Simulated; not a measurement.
# SeO2Yb2, PBE with spin-orbit coupling: a self-consistent calculation at fixed positions

Program: an electronic-structure code (development build), plane waves with its own PAW datasets. The cell matches entry 2310838 of the Crystallography Open Database, at 1.024 times its volume per atom.

## Input

Lengths are in Å, energies in eV and positions fractional. Keys for the starting density, mixing and convergence are left out.

```yaml
crystal:
  lattice:
    - [1.895423, 3.282967, 0.0]
    - [-1.895423, 3.282967, 0.0]
    - [0.0, 0.0, 6.750144]
  atoms:
    - { symbol: Se, position: [0.0, 0.0, 0.0] }
    - { symbol: O, position: [0.3333, 0.3334, 0.62] }
    - { symbol: O, position: [0.6667, 0.6666, 0.38] }
    - { symbol: Yb, position: [0.3333, 0.3334, 0.29], spin: 1, spin_axis: [0.0, 0.0, 1.0] }
    - { symbol: Yb, position: [0.6667, 0.6666, 0.71], spin: 1, spin_axis: [0.0, 0.0, 1.0] }
kpoints:
  mp_grid: { grid: [6, 6, 3], shift: [0.0, 0.0, 0.0] }
magnetization:
  noncollinear: true
  spin_orbit: true
scf:
  occupations: { method: fermi_dirac }
hamiltonian:
  pseudopotentials: { kind: paw_fr }
  xc: pbe
basis:
  ecutwfc: 420
```

## Result

- Free energy: -34234.3746 eV per cell, -6846.8749 eV per atom (its zero depends on the PAW datasets)
- Energy extrapolated to zero smearing: -34234.2044 eV per cell
- Valence electrons: 76
- k-points at the start of the run: 34
- Spin: spinor wavefunctions
- Total spin moment of the cell: about (0.0, 0.0, 0.8) μB

Electrons near each atom are the smooth valence density's integral over a sphere (radii in Å: Se 1.40, O 0.95, Yb 1.40). The spheres may overlap, only waves up to 11 Å⁻¹ are summed, and the values aren't ionic charges. The spin moments are the program's own, under a smooth weight round each atom that overlaps its neighbours', so an atom can show some of a neighbour's spin and they needn't add up to the total.

| Atom | Electrons | Spin moment (x, y, z), μB |
|---|---|---|
| Se 1 | 15.15 | 0.00, 0.00, 0.02 |
| O 2 | 5.71 | 0.00, 0.00, 0.04 |
| O 3 | 5.71 | 0.00, 0.00, 0.04 |
| Yb 4 | 22.09 | 0.00, 0.00, 0.31 |
| Yb 5 | 22.09 | 0.00, 0.00, 0.31 |

Long-wave Fourier components of the smooth valence density, as the integral over the cell of the density times exp(-iG·r), in electrons:

| h k l | d, Å | Re | Im |
|---|---|---|---|
| 0 0 1 | 6.750 | -4.46 | 0.00 |
| 0 0 2 | 3.375 | -18.2 | 0.00 |
| 0 1 0 | 3.283 | -10.5 | 0.00 |
| 1 0 0 | 3.283 | -10.5 | 0.00 |
| 1 1 0 | 3.283 | -10.5 | 0.00 |
| 0 1 1 | 2.952 | -3.61 | 0.00 |
| 0 1 -1 | 2.952 | 39.9 | 0.00 |
| 1 0 1 | 2.952 | -3.63 | 0.00 |
| 1 0 -1 | 2.952 | 39.9 | 0.00 |
| 1 1 1 | 2.952 | 39.9 | 0.00 |
| 1 1 -1 | 2.952 | -3.63 | 0.00 |
| 0 1 2 | 2.353 | 26.0 | 0.00 |
| 0 1 -2 | 2.353 | 15.8 | 0.00 |
| 1 0 2 | 2.353 | 26.0 | 0.00 |

This state isn't known to be the ground state.
